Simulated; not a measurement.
# Y4Sn2Zn10, a composed functional: a self-consistent calculation at fixed positions

Program: an electronic-structure code (development build), plane waves with its own PAW datasets. The cell is a known structure type with other elements put in, at an estimated volume. It was generated, and needn't be a real material.

## Input

Lengths are in Å, energies in eV and positions fractional. Keys for the starting density, mixing and convergence are left out.

```yaml
crystal:
  lattice:
    - [4.399098, 0.0, 0.0]
    - [2.199549, -8.097267, 0.0]
    - [0.0, 0.0, -8.829709]
  atoms:
    - { symbol: "Y", position: [0.79365, 0.4127, 0.75] }
    - { symbol: "Y", position: [0.20635, 0.5873, 0.25] }
    - { symbol: "Y", position: [0.0, 0.0, 0.0] }
    - { symbol: "Y", position: [0.0, 0.0, 0.5] }
    - { symbol: Sn, position: [0.44323, 0.11354, 0.75] }
    - { symbol: Sn, position: [0.55677, 0.88646, 0.25] }
    - { symbol: Zn, position: [0.18519, 0.62962, 0.89132] }
    - { symbol: Zn, position: [0.81481, 0.37038, 0.39132] }
    - { symbol: Zn, position: [0.81481, 0.37038, 0.10868] }
    - { symbol: Zn, position: [0.18519, 0.62962, 0.60868] }
    - { symbol: Zn, position: [0.3441, 0.3118, 0.98482] }
    - { symbol: Zn, position: [0.6559, 0.6882, 0.48482] }
    - { symbol: Zn, position: [0.6559, 0.6882, 0.01518] }
    - { symbol: Zn, position: [0.3441, 0.3118, 0.51518] }
    - { symbol: Zn, position: [0.60207, 0.79586, 0.75] }
    - { symbol: Zn, position: [0.39793, 0.20414, 0.25] }
kpoints:
  mp_grid: { grid: [4, 3, 2], shift: [0.5, 0.5, 0.5] }
magnetization:
  spin_polarized: false
scf:
  occupations: { method: fermi_dirac }
  lower_state_search: "off"
hamiltonian:
  pseudopotentials: { kind: paw }
  xc:
    exchange: { pbe: { weight: 1.0, kappa: 1.023, mu: 0.1102 } }
    correlation: pbesol
basis:
  ecutwfc: 420
```

## Result

- Free energy: -59785.3638 eV per cell, -3736.5852 eV per atom (its zero depends on the PAW datasets)
- Energy extrapolated to zero smearing: -59785.2475 eV per cell
- Valence electrons: 192
- k-points at the start of the run: 6
- Spin: not polarised

Electrons near each atom are the smooth valence density's integral over a sphere (radii in Å: Y 1.40, Sn 1.40, Zn 1.40). The spheres may overlap, only waves up to 11 Å⁻¹ are summed, and the values aren't ionic charges.

| Atom | Electrons |
|---|---|
| Y 1 | 8.92 |
| Y 2 | 8.92 |
| Y 3 | 8.78 |
| Y 4 | 8.78 |
| Sn 5 | 12.49 |
| Sn 6 | 12.49 |
| Zn 7 | 11.43 |
| Zn 8 | 11.43 |
| Zn 9 | 11.43 |
| Zn 10 | 11.43 |
| Zn 11 | 11.48 |
| Zn 12 | 11.48 |
| Zn 13 | 11.48 |
| Zn 14 | 11.48 |
| Zn 15 | 11.34 |
| Zn 16 | 11.34 |

Long-wave Fourier components of the smooth valence density, as its integral over the cell times exp(-iG·r), in electrons:

| h k l | d, Å | Re | Im |
|---|---|---|---|
| 0 1 0 | 8.097 | -19.7 | 0.00 |
| 0 1 1 | 5.968 | -11.9 | 0.00 |
| 0 1 -1 | 5.968 | 11.9 | 0.00 |
| 0 0 2 | 4.415 | 6.11 | 0.00 |
| 1 0 0 | 4.245 | -23.4 | 0.00 |
| 1 1 0 | 4.245 | -23.4 | 0.00 |
| 0 2 0 | 4.049 | -23.1 | 0.00 |
| 0 1 2 | 3.876 | -15.0 | 0.00 |
| 0 1 -2 | 3.876 | -15.0 | 0.00 |
| 1 0 1 | 3.826 | 7.73 | 0.00 |
| 1 0 -1 | 3.826 | -7.73 | 0.00 |
| 1 1 1 | 3.826 | -7.73 | 0.00 |
| 1 1 -1 | 3.826 | 7.73 | 0.00 |
| 0 2 1 | 3.680 | 18.4 | 0.00 |

This state isn't known to be the ground state.
